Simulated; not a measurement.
# Ge2H8, LDA: a self-consistent calculation at fixed positions

Program: an electronic-structure code (development build), plane waves with its own PAW datasets. The cell is a known structure type with other elements put in, at an estimated volume. It was generated, and needn't be a real material.

## Input

Lengths are in Å, energies in eV and positions fractional. Keys for the starting density, mixing and convergence are left out.

```yaml
crystal:
  lattice:
    - [0.0, 4.338678, 0.0]
    - [4.233461, -2.169339, 0.0]
    - [-0.146157, 2.169339, -7.287015]
  atoms:
    - { symbol: Ge, position: [0.9258, 0.75, 0.75] }
    - { symbol: Ge, position: [0.0742, 0.25, 0.25] }
    - { symbol: H, position: [0.9698, 0.4509, 0.8035] }
    - { symbol: H, position: [0.3224, 0.0491, 0.6965] }
    - { symbol: H, position: [0.0302, 0.5491, 0.1965] }
    - { symbol: H, position: [0.6776, 0.9509, 0.3035] }
    - { symbol: H, position: [0.7493, 0.6467, 0.5765] }
    - { symbol: H, position: [0.6791, 0.8533, 0.9235] }
    - { symbol: H, position: [0.2507, 0.3533, 0.4235] }
    - { symbol: H, position: [0.3209, 0.1467, 0.0765] }
kpoints:
  mp_grid: { grid: [5, 4, 3], shift: [0.5, 0.5, 0.5] }
magnetization:
  spin_polarized: false
scf:
  occupations: { method: cold, width: 0.068 }
  lower_state_search: "off"
hamiltonian:
  pseudopotentials: { kind: paw }
  xc: lda
basis:
  ecutwfc: 420
```

## Result

- Free energy: -8554.3312 eV per cell, -855.4331 eV per atom (its zero depends on the PAW datasets)
- Energy extrapolated to zero smearing: -8554.3312 eV per cell
- Valence electrons: 36
- k-points at the start of the run: 30
- Spin: not polarised

Electrons near each atom are the smooth valence density's integral over a sphere (radii in Å: Ge 1.40, H 0.66). The spheres may overlap, only waves up to 11 Å⁻¹ are summed, and the values aren't ionic charges.

| Atom | Electrons |
|---|---|
| Ge 1 | 13.30 |
| Ge 2 | 13.30 |
| H 3 | 0.61 |
| H 4 | 0.61 |
| H 5 | 0.61 |
| H 6 | 0.61 |
| H 7 | 0.62 |
| H 8 | 0.62 |
| H 9 | 0.62 |
| H 10 | 0.62 |

Long-wave Fourier components of the smooth valence density, as its integral over the cell times exp(-iG·r), in electrons:

| h k l | d, Å | Re | Im |
|---|---|---|---|
| 1 0 0 | 3.741 | 19.4 | 0.00 |
| 1 -1 1 | 3.741 | 19.4 | 0.00 |
| 1 0 1 | 3.724 | -9.84 | 0.00 |
| 1 -1 0 | 3.724 | 9.84 | 0.00 |
| 0 1 -1 | 3.692 | 22.4 | 0.00 |
| 0 0 2 | 3.643 | -22.0 | 0.00 |
| 0 1 1 | 3.628 | -21.0 | 0.00 |
| 1 0 -1 | 3.036 | 9.12 | 0.00 |
| 1 -1 2 | 3.036 | -9.12 | 0.00 |
| 1 0 2 | 3.009 | -18.9 | 0.00 |
| 1 -1 -1 | 3.009 | -18.9 | 0.00 |
| 1 1 0 | 2.341 | -11.0 | 0.00 |
| 1 -2 1 | 2.341 | 11.0 | 0.00 |
| 1 0 -2 | 2.337 | -14.7 | 0.00 |

This state isn't known to be the ground state.
